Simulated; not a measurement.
# Al2BCMg, r2SCAN: a self-consistent calculation at fixed positions

Program: an electronic-structure code (development build), plane waves with its own PAW datasets. The cell is a crystal's, with a point defect. It was generated, and needn't be a real material.

## Input

Lengths are in Å, energies in eV and positions fractional. Keys for the starting density, mixing and convergence are left out.

```yaml
crystal:
  lattice:
    - [3.435856, -0.004848, -0.037945]
    - [-1.722127, 2.939164, 0.01522]
    - [-0.065362, -0.007463, 5.762848]
  atoms:
    - { symbol: Al, position: [0.437827, 0.68774, 0.36979] }
    - { symbol: Al, position: [0.707491, 0.402904, 0.609063] }
    - { symbol: B, position: [0.331758, 0.643003, 0.711502] }
    - { symbol: C, position: [0.63538, 0.329852, 0.250996] }
    - { symbol: Mg, position: [0.968906, 0.958955, 0.992007] }
kpoints:
  mp_grid: { grid: [6, 6, 3], shift: [0.0, 0.0, 0.0] }
magnetization:
  spin_polarized: false
scf:
  occupations: { method: fermi_dirac, width: 0.0195 }
  lower_state_search: "off"
hamiltonian:
  pseudopotentials: { kind: paw }
  xc: r2scan
basis:
  ecutwfc: 500
```

## Result

- Free energy: -3412.9366 eV per cell, -682.5873 eV per atom (its zero depends on the PAW datasets)
- Energy extrapolated to zero smearing: -3412.9357 eV per cell
- Valence electrons: 23
- k-points at the start of the run: 56
- Spin: not polarised

Electrons near each atom are the smooth valence density's integral over a sphere (radii in Å: Al 1.40, B 1.15, C 1.06, Mg 1.40). The spheres may overlap, only waves up to 11 Å⁻¹ are summed, and the values aren't ionic charges.

| Atom | Electrons |
|---|---|
| Al 1 | 3.34 |
| Al 2 | 3.23 |
| B 3 | 3.19 |
| C 4 | 3.95 |
| Mg 5 | 9.06 |

Long-wave Fourier components of the smooth valence density, as its integral over the cell times exp(-iG·r), in electrons:

| h k l | d, Å | Re | Im |
|---|---|---|---|
| 0 0 1 | 5.762 | 5.36 | -0.80 |
| 1 -1 0 | 2.969 | 5.53 | -1.36 |
| 1 0 0 | 2.962 | 3.89 | 2.21 |
| 0 1 0 | 2.937 | 3.97 | 1.01 |
| 0 0 2 | 2.881 | 3.39 | 0.03 |
| 1 -1 -1 | 2.659 | 9.68 | -1.24 |
| 1 0 -1 | 2.656 | 4.66 | 0.09 |
| 1 -1 1 | 2.620 | 4.04 | -0.11 |
| 0 1 -1 | 2.619 | 9.58 | 0.91 |
| 0 1 1 | 2.614 | 4.27 | 1.93 |
| 1 0 1 | 2.612 | 9.26 | 2.75 |
| 1 0 -2 | 2.087 | 7.33 | -0.18 |
| 1 -1 -2 | 2.086 | 5.88 | -0.15 |
| 0 1 -2 | 2.059 | 6.24 | 1.56 |

This state isn't known to be the ground state.
